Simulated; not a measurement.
# Cu2ZnSnS4, PBE +U: a self-consistent calculation at fixed positions

Program: an electronic-structure code (development build), plane waves with its own PAW datasets. The cell is strained, with displaced atoms. It was generated, and needn't be a real material.

## Input

Lengths are in Å, energies in eV and positions fractional. Keys for the starting density, mixing and convergence are left out.

```yaml
crystal:
  lattice:
    - [-0.020538, 5.374684, 0.117462]
    - [5.368241, -0.020538, 0.151534]
    - [2.52258, 2.559814, -5.405797]
  atoms:
    - { symbol: Cu, position: [0.983841, 0.008503, 0.012349] }
    - { symbol: Cu, position: [0.757198, 0.26502, 0.485005] }
    - { symbol: Zn, position: [0.276801, 0.758513, 0.497193] }
    - { symbol: Sn, position: [0.507333, 0.490698, 0.013607] }
    - { symbol: S, position: [0.351061, 0.869144, 0.736357] }
    - { symbol: S, position: [0.151339, 0.102211, 0.258994] }
    - { symbol: S, position: [0.869182, 0.389349, 0.745167] }
    - { symbol: S, position: [0.612921, 0.613793, 0.294277] }
kpoints:
  mp_grid: { grid: [4, 4, 3], shift: [0.5, 0.5, 0.0] }
magnetization:
  spin_polarized: true
scf:
  occupations: { method: fermi_dirac }
hamiltonian:
  pseudopotentials: { kind: paw }
  xc: pbe
  hubbard:
    projectors: all-electron-ortho-atomic
    sites: [{ species: Cu, l: d, u_eff: 1.08 }]
    double_counting: amf
basis:
  ecutwfc: 420
```

## Result

- Free energy: -26204.1119 eV per cell, -3275.5140 eV per atom (its zero depends on the PAW datasets)
- Energy extrapolated to zero smearing: -26204.1107 eV per cell
- Valence electrons: 88
- k-points at the start of the run: 24
- Spin: collinear, with every site's spin moment under 0.01 μB

Electrons near each atom are the smooth valence density's integral over a sphere (radii in Å: Cu 1.40, Zn 1.40, Sn 1.40, S 1.32). The spheres may overlap, only waves up to 11 Å⁻¹ are summed, and the values aren't ionic charges.

| Atom | Electrons |
|---|---|
| Cu 1 | 18.49 |
| Cu 2 | 18.66 |
| Zn 3 | 12.02 |
| Sn 4 | 12.43 |
| S 5 | 5.55 |
| S 6 | 5.49 |
| S 7 | 5.49 |
| S 8 | 5.61 |

Long-wave Fourier components of the smooth valence density, as its integral over the cell times exp(-iG·r), in electrons:

| h k l | d, Å | Re | Im |
|---|---|---|---|
| 0 0 1 | 5.530 | -1.19 | -3.92 |
| 0 1 0 | 4.934 | 4.85 | -7.61 |
| 1 0 0 | 4.916 | 4.65 | 8.07 |
| 1 0 1 | 4.751 | 8.97 | -4.39 |
| 0 1 1 | 4.723 | 5.91 | 3.32 |
| 1 -1 0 | 3.813 | -0.12 | -0.22 |
| 1 1 1 | 3.777 | 0.25 | 3.11 |
| 1 1 0 | 3.225 | 47.7 | -15.0 |
| 1 -1 1 | 3.152 | 45.7 | -10.2 |
| 1 -1 -1 | 3.126 | 45.7 | 12.6 |
| 0 1 -1 | 3.120 | 9.32 | 5.10 |
| 1 0 -1 | 3.103 | 6.77 | -4.84 |
| 1 1 2 | 3.022 | 45.9 | 6.54 |
| 1 0 2 | 2.980 | 2.56 | 7.17 |

This state isn't known to be the ground state.
